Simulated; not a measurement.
# Ir4P6O4, a composed functional: a self-consistent calculation at fixed positions

Program: an electronic-structure code (development build), plane waves with its own PAW datasets. The cell is a stack of two films. It was generated, and needn't be a real material.

## Input

Lengths are in Å, energies in eV and positions fractional. Keys for the starting density, mixing and convergence are left out.

```yaml
crystal:
  lattice:
    - [5.630956, -0.028586, 0.032709]
    - [-0.016586, 3.357246, 0.034518]
    - [0.059171, 0.107622, 10.257324]
  atoms:
    - { symbol: Ir, position: [0.61832, 0.381609, 0.388868] }
    - { symbol: Ir, position: [0.606089, 0.888623, 0.163878] }
    - { symbol: Ir, position: [0.112345, 0.873016, 0.107463] }
    - { symbol: Ir, position: [0.116897, 0.385191, 0.445733] }
    - { symbol: P, position: [0.801481, 0.394478, 0.038794] }
    - { symbol: P, position: [0.421088, 0.896346, 0.515793] }
    - { symbol: P, position: [0.926772, 0.880736, 0.318213] }
    - { symbol: P, position: [0.29937, 0.389977, 0.237346] }
    - { symbol: P, position: [0.352645, 0.672718, 0.69649] }
    - { symbol: P, position: [0.973326, 0.169894, 0.871431] }
    - { symbol: O, position: [0.786796, 0.670937, 0.695213] }
    - { symbol: O, position: [0.530105, 0.164589, 0.86988] }
    - { symbol: O, position: [0.157858, 0.161078, 0.700022] }
    - { symbol: O, position: [0.160575, 0.66311, 0.872473] }
kpoints:
  mp_grid: { grid: [3, 5, 2], shift: [0.5, 0.5, 0.5] }
magnetization:
  spin_polarized: false
scf:
  occupations: { method: cold, width: 0.1514 }
  lower_state_search: "off"
hamiltonian:
  pseudopotentials: { kind: paw }
  xc: { exchange: r2scan, correlation: pbe }
basis:
  ecutwfc: 500
```

## Result

- Free energy: -54601.6215 eV per cell, -3900.1158 eV per atom (its zero depends on the PAW datasets)
- Energy extrapolated to zero smearing: -54601.6269 eV per cell
- Valence electrons: 122
- k-points at the start of the run: 15
- Spin: not polarised

Electrons near each atom are the smooth valence density's integral over a sphere (radii in Å: Ir 1.40, P 1.39, O 0.95). The spheres may overlap, only waves up to 11 Å⁻¹ are summed, and the values aren't ionic charges.

| Atom | Electrons |
|---|---|
| Ir 1 | 16.23 |
| Ir 2 | 16.24 |
| Ir 3 | 16.19 |
| Ir 4 | 16.16 |
| P 5 | 5.07 |
| P 6 | 5.23 |
| P 7 | 5.21 |
| P 8 | 5.25 |
| P 9 | 4.67 |
| P 10 | 4.70 |
| O 11 | 5.31 |
| O 12 | 5.33 |
| O 13 | 5.61 |
| O 14 | 5.61 |

Long-wave Fourier components of the smooth valence density, as its integral over the cell times exp(-iG·r), in electrons:

| h k l | d, Å | Re | Im |
|---|---|---|---|
| 0 0 1 | 10.255 | -2.37 | -21.9 |
| 1 0 0 | 5.630 | 2.78 | -5.27 |
| 0 0 2 | 5.128 | -1.36 | 1.82 |
| 1 0 1 | 4.960 | 10.5 | 7.16 |
| 1 0 -1 | 4.911 | -4.23 | -4.98 |
| 1 0 2 | 3.813 | 5.81 | -9.60 |
| 1 0 -2 | 3.769 | 9.53 | -3.17 |
| 0 0 3 | 3.418 | -14.2 | -26.5 |
| 0 1 0 | 3.357 | -0.06 | 0.53 |
| 0 1 1 | 3.210 | 23.1 | 13.5 |
| 0 1 -1 | 3.171 | 17.4 | 19.5 |
| 1 0 3 | 2.937 | 1.45 | -0.78 |
| 1 0 -3 | 2.907 | 4.33 | 16.7 |
| 1 -1 0 | 2.896 | -1.35 | -3.69 |

This state isn't known to be the ground state.
